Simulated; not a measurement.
# ILu, ωPBEh: a self-consistent calculation at fixed positions

Program: an electronic-structure code (development build), plane waves with its own PAW datasets. The cell is a known structure type with other elements put in, then strained and with its atoms displaced. It was generated, and needn't be a real material.

## Input

Lengths are in Å, energies in eV and positions fractional. Keys for the starting density, mixing and convergence are left out.

```yaml
crystal:
  lattice:
    - [0.046741, 3.056754, 3.082691]
    - [3.156002, 0.00152, 3.127911]
    - [3.149128, 3.0951, 0.008394]
  atoms:
    - { symbol: I, position: [0.323565, 0.669865, 0.447343] }
    - { symbol: Lu, position: [0.935337, 0.054882, 0.986335] }
kpoints:
  mp_grid: { grid: [3, 3, 3], shift: [0, 0, 0] }
magnetization:
  spin_polarized: false
scf:
  occupations: { method: fermi_dirac, width: 0.0744 }
hamiltonian:
  pseudopotentials: { kind: paw }
  xc: wpbeh
basis:
  ecutwfc: 420
```

## Result

The hybrid ran on the mesh above. Its free energy and density were then corrected to a 5×5×5 mesh, by adding the change that a PBE run showed between the two meshes.

- Free energy: -22236.6073 eV per cell, -11118.3036 eV per atom (its zero depends on the PAW datasets)
- Valence electrons: 42
- k-points at the start of the run: 14
- Spin: not polarised

Electrons near each atom are the smooth valence density's integral over a sphere (radii in Å: I 1.40, Lu 1.40). The spheres may overlap, only waves up to 11 Å⁻¹ are summed, and the values aren't ionic charges.

| Atom | Electrons |
|---|---|
| I 1 | 15.24 |
| Lu 2 | 22.93 |

Long-wave Fourier components of the smooth valence density, as its integral over the cell times exp(-iG·r), in electrons:

| h k l | d, Å | Re | Im |
|---|---|---|---|
| 1 1 1 | 3.603 | 7.86 | -1.47 |
| 0 1 0 | 3.601 | 12.2 | 3.84 |
| 0 0 1 | 3.591 | 7.82 | -2.17 |
| 1 0 0 | 3.531 | 12.1 | -2.93 |
| 0 1 1 | 3.129 | 24.7 | -11.4 |
| 1 1 0 | 3.101 | 27.7 | 1.50 |
| 1 0 1 | 3.075 | 16.6 | 18.2 |
| 1 2 1 | 2.222 | 19.4 | -7.50 |
| 1 1 2 | 2.207 | 19.0 | 7.93 |
| 0 1 -1 | 2.197 | 13.7 | -13.0 |
| 1 0 -1 | 2.183 | 18.2 | 9.44 |
| 1 -1 0 | 2.179 | 5.86 | 15.3 |
| 2 1 1 | 2.170 | 12.2 | 14.3 |
| 1 2 2 | 1.896 | 6.20 | 0.72 |

This state isn't known to be the ground state.
